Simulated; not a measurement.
# Zn2Si2O8Au4, a composed functional: a self-consistent calculation at fixed positions

Program: an electronic-structure code (development build), plane waves with its own PAW datasets. The cell is a known structure type with other elements put in, then strained and with its atoms displaced. It was generated, and needn't be a real material.

## Input

Lengths are in Å, energies in eV and positions fractional. Keys for the starting density, mixing and convergence are left out.

```yaml
crystal:
  lattice:
    - [6.961544, 0.018235, -0.027016]
    - [0.014374, 5.515626, -0.012271]
    - [0.020363, -0.011991, 5.405948]
  atoms:
    - { symbol: Zn, position: [0.99923, 0.194795, 0.995213] }
    - { symbol: Zn, position: [0.499834, 0.80855, 0.503304] }
    - { symbol: Si, position: [0.248579, 0.702429, 0.010194] }
    - { symbol: Si, position: [0.750224, 0.294034, 0.52719] }
    - { symbol: O, position: [0.709015, 0.59004, 0.417703] }
    - { symbol: O, position: [0.211715, 0.411541, 0.931028] }
    - { symbol: Au, position: [0.50267, 0.195856, 0.00302] }
    - { symbol: Au, position: [0.000281, 0.804881, 0.492232] }
    - { symbol: O, position: [0.3002, 0.698104, 0.299518] }
    - { symbol: O, position: [0.7961, 0.294663, 0.796179] }
    - { symbol: Au, position: [0.750115, 0.699658, 0.007569] }
    - { symbol: Au, position: [0.24639, 0.293485, 0.498738] }
    - { symbol: O, position: [0.951549, 0.201077, 0.348428] }
    - { symbol: O, position: [0.449613, 0.782017, 0.845779] }
    - { symbol: O, position: [0.566246, 0.156071, 0.450672] }
    - { symbol: O, position: [0.064076, 0.841045, 0.943075] }
kpoints:
  mp_grid: { grid: [3, 3, 4], shift: [0.0, 0.0, 0.5] }
magnetization:
  spin_polarized: false
scf:
  occupations: { method: fermi_dirac, width: 0.0328 }
  lower_state_search: "off"
hamiltonian:
  pseudopotentials: { kind: paw }
  xc: { exchange: r2scan, correlation: pbe }
basis:
  ecutwfc: 500
```

## Result

- Free energy: -65122.1630 eV per cell, -4070.1352 eV per atom (its zero depends on the PAW datasets)
- Energy extrapolated to zero smearing: -65122.1612 eV per cell
- Valence electrons: 156
- k-points at the start of the run: 18
- Spin: not polarised

Electrons near each atom are the smooth valence density's integral over a sphere (radii in Å: Zn 1.40, Si 1.40, O 0.95, Au 1.40). The spheres may overlap, only waves up to 11 Å⁻¹ are summed, and the values aren't ionic charges.

| Atom | Electrons |
|---|---|
| Zn 1 | 11.97 |
| Zn 2 | 12.06 |
| Si 3 | 7.24 |
| Si 4 | 7.33 |
| O 5 | 5.77 |
| O 6 | 5.82 |
| Au 7 | 17.64 |
| Au 8 | 17.67 |
| O 9 | 5.89 |
| O 10 | 6.00 |
| Au 11 | 17.66 |
| Au 12 | 17.64 |
| O 13 | 5.76 |
| O 14 | 5.80 |
| O 15 | 5.90 |
| O 16 | 5.91 |

Long-wave Fourier components of the smooth valence density, as its integral over the cell times exp(-iG·r), in electrons:

| h k l | d, Å | Re | Im |
|---|---|---|---|
| 1 0 0 | 6.962 | 0.24 | 0.30 |
| 0 1 0 | 5.516 | 3.50 | -0.11 |
| 0 0 1 | 5.406 | -0.04 | -1.29 |
| 1 1 0 | 4.334 | -13.2 | 3.40 |
| 1 -1 0 | 4.312 | 14.0 | -3.38 |
| 1 0 -1 | 4.270 | -2.95 | 15.4 |
| 1 0 1 | 4.269 | -4.56 | 13.0 |
| 0 1 -1 | 3.869 | -3.73 | -8.42 |
| 0 1 1 | 3.852 | 0.92 | -7.95 |
| 2 0 0 | 3.481 | 13.3 | -1.58 |
| 1 1 -1 | 3.387 | -2.23 | -1.59 |
| 1 -1 1 | 3.377 | -2.17 | -6.66 |
| 1 1 1 | 3.376 | 0.41 | -3.39 |
| 1 -1 -1 | 3.365 | -0.59 | 0.27 |

This state isn't known to be the ground state.
